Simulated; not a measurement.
# Rb3Br6Sc, PBE: a self-consistent calculation at fixed positions

Program: an electronic-structure code (development build), plane waves with its own PAW datasets. The cell is a known structure type with other elements put in, then strained and with its atoms displaced. It was generated, and needn't be a real material.

## Input

Lengths are in Å, energies in eV and positions fractional. Keys for the starting density, mixing and convergence are left out.

```yaml
crystal:
  lattice:
    - [-0.0487, 5.470153, 5.560561]
    - [5.381232, 0.038432, 5.473429]
    - [5.404356, 5.406144, 0.015308]
  atoms:
    - { symbol: Rb, position: [0.206098, 0.299122, 0.271628] }
    - { symbol: Rb, position: [0.750061, 0.708256, 0.735098] }
    - { symbol: Rb, position: [0.512196, 0.490876, 0.494499] }
    - { symbol: Br, position: [0.213148, 0.701939, 0.839479] }
    - { symbol: Br, position: [0.776922, 0.235388, 0.81013] }
    - { symbol: Br, position: [0.789122, 0.219781, 0.265223] }
    - { symbol: Br, position: [0.24875, 0.752923, 0.260691] }
    - { symbol: Br, position: [0.788346, 0.763991, 0.229211] }
    - { symbol: Br, position: [0.201339, 0.209888, 0.815182] }
    - { symbol: Sc, position: [0.030978, 0.971143, 0.999856] }
kpoints:
  mp_grid: { grid: [3, 3, 3], shift: [0.5, 0.5, 0.5] }
magnetization:
  spin_polarized: false
scf:
  occupations: { method: fermi_dirac }
  lower_state_search: "off"
hamiltonian:
  pseudopotentials: { kind: paw }
  xc: pbe
basis:
  ecutwfc: 420
```

## Result

- Free energy: -28651.5257 eV per cell, -2865.1526 eV per atom (its zero depends on the PAW datasets)
- Energy extrapolated to zero smearing: -28651.5257 eV per cell
- Valence electrons: 80
- k-points at the start of the run: 14
- Spin: not polarised

Electrons near each atom are the smooth valence density's integral over a sphere (radii in Å: Rb 1.40, Br 1.40, Sc 1.40). The spheres may overlap, only waves up to 11 Å⁻¹ are summed, and the values aren't ionic charges.

| Atom | Electrons |
|---|---|
| Rb 1 | 7.44 |
| Rb 2 | 7.44 |
| Rb 3 | 7.63 |
| Br 4 | 6.24 |
| Br 5 | 6.21 |
| Br 6 | 6.18 |
| Br 7 | 6.20 |
| Br 8 | 6.21 |
| Br 9 | 6.27 |
| Sc 10 | 10.08 |

Long-wave Fourier components of the smooth valence density, as its integral over the cell times exp(-iG·r), in electrons:

| h k l | d, Å | Re | Im |
|---|---|---|---|
| 1 0 0 | 6.367 | 10.8 | -0.86 |
| 1 1 1 | 6.292 | 9.15 | -0.48 |
| 0 0 1 | 6.269 | 7.74 | -2.05 |
| 0 1 0 | 6.234 | -0.17 | 1.34 |
| 1 1 0 | 5.508 | 13.8 | -0.92 |
| 1 0 1 | 5.418 | 13.1 | -5.19 |
| 0 1 1 | 5.417 | 13.9 | 1.06 |
| 2 1 1 | 3.899 | 16.2 | 2.52 |
| 1 0 -1 | 3.888 | 17.3 | -2.85 |
| 1 -1 0 | 3.839 | 14.1 | 0.71 |
| 1 2 1 | 3.837 | 13.9 | -1.29 |
| 0 1 -1 | 3.827 | 14.8 | 2.00 |
| 1 1 2 | 3.822 | 16.6 | 6.57 |
| 2 1 0 | 3.342 | 1.80 | -0.96 |

This state isn't known to be the ground state.
